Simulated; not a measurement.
# K2Y, PBE: a self-consistent calculation at fixed positions

Program: an electronic-structure code (development build), plane waves with its own PAW datasets. The cell is a known structure type with other elements put in, at an estimated volume. It was generated, and needn't be a real material.

## Input

Lengths are in Å, energies in eV and positions fractional. Keys for the starting density, mixing and convergence are left out.

```yaml
crystal:
  lattice:
    - [5.490036, 0.0, 0.0]
    - [-2.745018, 4.754515, 0.0]
    - [0.0, 0.0, 3.937037]
  atoms:
    - { symbol: K, position: [0.3333, 0.6667, 0.4783] }
    - { symbol: K, position: [0.6667, 0.3333, 0.5217] }
    - { symbol: "Y", position: [0.0, 0.0, 0.0] }
kpoints:
  mp_grid: { grid: [4, 4, 5], shift: [0.0, 0.0, 0.5] }
magnetization:
  spin_polarized: false
scf:
  occupations: { method: fermi_dirac }
  lower_state_search: "off"
hamiltonian:
  pseudopotentials: { kind: paw }
  xc: pbe
basis:
  ecutwfc: 420
```

## Result

- Free energy: -6921.3782 eV per cell, -2307.1261 eV per atom (its zero depends on the PAW datasets)
- Energy extrapolated to zero smearing: -6921.2968 eV per cell
- Valence electrons: 29
- k-points at the start of the run: 27
- Spin: not polarised

Electrons near each atom are the smooth valence density's integral over a sphere (radii in Å: K 1.40, Y 1.40). The spheres may overlap, only waves up to 11 Å⁻¹ are summed, and the values aren't ionic charges.

| Atom | Electrons |
|---|---|
| K 1 | 7.93 |
| K 2 | 7.93 |
| Y 3 | 8.81 |

Long-wave Fourier components of the smooth valence density, as its integral over the cell times exp(-iG·r), in electrons:

| h k l | d, Å | Re | Im |
|---|---|---|---|
| 1 0 0 | 4.755 | 0.96 | 0.00 |
| 0 1 0 | 4.755 | 0.96 | 0.00 |
| 1 -1 0 | 4.755 | 0.95 | 0.00 |
| 0 0 1 | 3.937 | -5.44 | 0.00 |
| 0 1 1 | 3.032 | 11.3 | 0.00 |
| 0 1 -1 | 3.032 | 8.98 | 0.00 |
| 1 0 1 | 3.032 | 8.98 | 0.00 |
| 1 0 -1 | 3.032 | 11.3 | 0.00 |
| 1 -1 1 | 3.032 | 11.3 | 0.00 |
| 1 -1 -1 | 3.032 | 8.98 | 0.00 |
| 1 1 0 | 2.745 | 14.0 | 0.00 |
| 2 -1 0 | 2.745 | 14.0 | 0.00 |
| 1 -2 0 | 2.745 | 14.0 | 0.00 |
| 2 0 0 | 2.377 | 0.06 | 0.00 |

This state isn't known to be the ground state.
